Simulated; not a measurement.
# Ru3Lu3BrYO4Bi2, r2SCAN: a self-consistent calculation at fixed positions

Program: an electronic-structure code (development build), plane waves with its own PAW datasets. The cell is a stack of two films. It was generated, and needn't be a real material.

## Input

Lengths are in Å, energies in eV and positions fractional. Keys for the starting density, mixing and convergence are left out.

```yaml
crystal:
  lattice:
    - [4.133768, 0.012319, 0.01719]
    - [-0.010339, -3.613285, -0.021005]
    - [0.066911, 0.097426, 16.230579]
  atoms:
    - { symbol: Ru, position: [0.570949, 0.981001, 0.071184] }
    - { symbol: Ru, position: [0.047918, 0.980984, 0.219629] }
    - { symbol: Ru, position: [0.569869, 0.977826, 0.355743] }
    - { symbol: Lu, position: [0.071883, 0.486363, 0.068195] }
    - { symbol: Lu, position: [0.568712, 0.482295, 0.220075] }
    - { symbol: Lu, position: [0.068646, 0.477442, 0.358657] }
    - { symbol: Br, position: [0.392232, 0.044491, 0.929596] }
    - { symbol: "Y", position: [0.385137, 0.029109, 0.6646] }
    - { symbol: O, position: [0.375787, 0.546722, 0.583142] }
    - { symbol: O, position: [0.885081, 0.034687, 0.585982] }
    - { symbol: O, position: [0.383161, 0.542844, 0.74359] }
    - { symbol: O, position: [0.883311, 0.036145, 0.74123] }
    - { symbol: Bi, position: [0.889356, 0.536855, 0.524173] }
    - { symbol: Bi, position: [0.880764, 0.528876, 0.811632] }
kpoints:
  mp_grid: { grid: [4, 5, 2], shift: [0.5, 0.5, 0.0] }
magnetization:
  spin_polarized: false
scf:
  occupations: { method: fermi_dirac, width: 0.1493 }
  lower_state_search: "off"
hamiltonian:
  pseudopotentials: { kind: paw }
  xc: r2scan
basis:
  ecutwfc: 500
```

## Result

- Free energy: -95657.2470 eV per cell, -6832.6605 eV per atom (its zero depends on the PAW datasets)
- Energy extrapolated to zero smearing: -95657.0366 eV per cell
- Valence electrons: 195
- k-points at the start of the run: 20
- Spin: not polarised

Electrons near each atom are the smooth valence density's integral over a sphere (radii in Å: Ru 1.40, Lu 1.40, Br 1.40, Y 1.40, O 0.95, Bi 1.40). The spheres may overlap, only waves up to 11 Å⁻¹ are summed, and the values aren't ionic charges.

| Atom | Electrons |
|---|---|
| Ru 1 | 15.33 |
| Ru 2 | 15.27 |
| Ru 3 | 15.25 |
| Lu 4 | 23.08 |
| Lu 5 | 23.28 |
| Lu 6 | 23.27 |
| Br 7 | 6.24 |
| Y 8 | 9.10 |
| O 9 | 5.77 |
| O 10 | 5.83 |
| O 11 | 5.76 |
| O 12 | 5.78 |
| Bi 13 | 13.01 |
| Bi 14 | 12.78 |

Long-wave Fourier components of the smooth valence density, as its integral over the cell times exp(-iG·r), in electrons:

| h k l | d, Å | Re | Im |
|---|---|---|---|
| 0 0 1 | 16.229 | -0.15 | -42.4 |
| 0 0 2 | 8.115 | -22.8 | -15.7 |
| 0 0 3 | 5.410 | 11.9 | -13.8 |
| 1 0 0 | 4.134 | 14.2 | 3.93 |
| 0 0 4 | 4.057 | -2.69 | -35.8 |
| 1 0 1 | 4.014 | -5.93 | -3.39 |
| 1 0 -1 | 3.998 | -3.72 | -4.27 |
| 1 0 2 | 3.696 | 9.92 | 4.02 |
| 1 0 -2 | 3.671 | 14.5 | -13.4 |
| 0 1 0 | 3.613 | -31.1 | 0.03 |
| 0 1 -1 | 3.536 | 4.32 | -15.4 |
| 0 1 1 | 3.518 | -0.67 | 11.9 |
| 0 1 -2 | 3.315 | -0.04 | 7.03 |
| 1 0 3 | 3.298 | -11.1 | -38.3 |

This state isn't known to be the ground state.
